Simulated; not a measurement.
# Tl4Sn4, a composed functional: a self-consistent calculation at fixed positions

Program: an electronic-structure code (development build), plane waves with its own PAW datasets. The cell is strained, with displaced atoms. It was generated, and needn't be a real material.

## Input

Lengths are in Å, energies in eV and positions fractional. Keys for the starting density, mixing and convergence are left out.

```yaml
crystal:
  lattice:
    - [5.170348, -0.041496, 0.011259]
    - [-0.031861, 5.18762, 4.465992]
    - [0.051132, -5.096356, 4.359353]
  atoms:
    - { symbol: Tl, position: [0.513372, 0.78164, 0.263205] }
    - { symbol: Tl, position: [0.496455, 0.24214, 0.785366] }
    - { symbol: Sn, position: [0.015246, 0.536136, 0.04256] }
    - { symbol: Sn, position: [0.003178, 0.039066, 0.52689] }
    - { symbol: Sn, position: [0.491417, 0.242094, 0.235967] }
    - { symbol: Sn, position: [0.49949, 0.787957, 0.743108] }
    - { symbol: Tl, position: [0.982883, 0.050916, 0.006091] }
    - { symbol: Tl, position: [0.006453, 0.469871, 0.497779] }
kpoints:
  mp_grid: { grid: [4, 3, 3], shift: [0.5, 0.0, 0.0] }
magnetization:
  spin_polarized: false
scf:
  occupations: { method: gaussian, width: 0.2705 }
  lower_state_search: "off"
hamiltonian:
  pseudopotentials: { kind: paw }
  xc: { exchange: { slater: 0.81, rpbe: 0.19 }, correlation: pbe }
basis:
  ecutwfc: 420
```

## Result

- Free energy: -67963.1633 eV per cell, -8495.3954 eV per atom (its zero depends on the PAW datasets)
- Energy extrapolated to zero smearing: -67963.0951 eV per cell
- Valence electrons: 108
- k-points at the start of the run: 18
- Spin: not polarised

Electrons near each atom are the smooth valence density's integral over a sphere (radii in Å: Tl 1.40, Sn 1.40). The spheres may overlap, only waves up to 11 Å⁻¹ are summed, and the values aren't ionic charges.

| Atom | Electrons |
|---|---|
| Tl 1 | 11.22 |
| Tl 2 | 11.26 |
| Sn 3 | 12.03 |
| Sn 4 | 12.07 |
| Sn 5 | 12.09 |
| Sn 6 | 12.02 |
| Tl 7 | 11.25 |
| Tl 8 | 11.23 |

Long-wave Fourier components of the smooth valence density, as its integral over the cell times exp(-iG·r), in electrons:

| h k l | d, Å | Re | Im |
|---|---|---|---|
| 0 1 0 | 6.766 | 5.86 | -6.41 |
| 0 0 1 | 6.628 | 1.81 | -1.96 |
| 1 0 0 | 5.170 | -0.06 | -0.64 |
| 0 1 -1 | 5.141 | -0.53 | -5.77 |
| 0 1 1 | 4.412 | -3.16 | 4.14 |
| 1 -1 0 | 4.122 | -4.39 | 6.37 |
| 1 0 1 | 4.104 | -1.77 | -0.84 |
| 1 1 0 | 4.094 | -6.46 | -2.10 |
| 1 0 -1 | 4.049 | -2.24 | 1.72 |
| 1 -1 1 | 3.675 | -5.04 | -3.18 |
| 1 1 -1 | 3.616 | -4.80 | 4.26 |
| 0 2 0 | 3.383 | -2.34 | -4.41 |
| 1 1 1 | 3.364 | 2.25 | 11.9 |
| 1 -1 -1 | 3.348 | 0.42 | -7.19 |

This state isn't known to be the ground state.
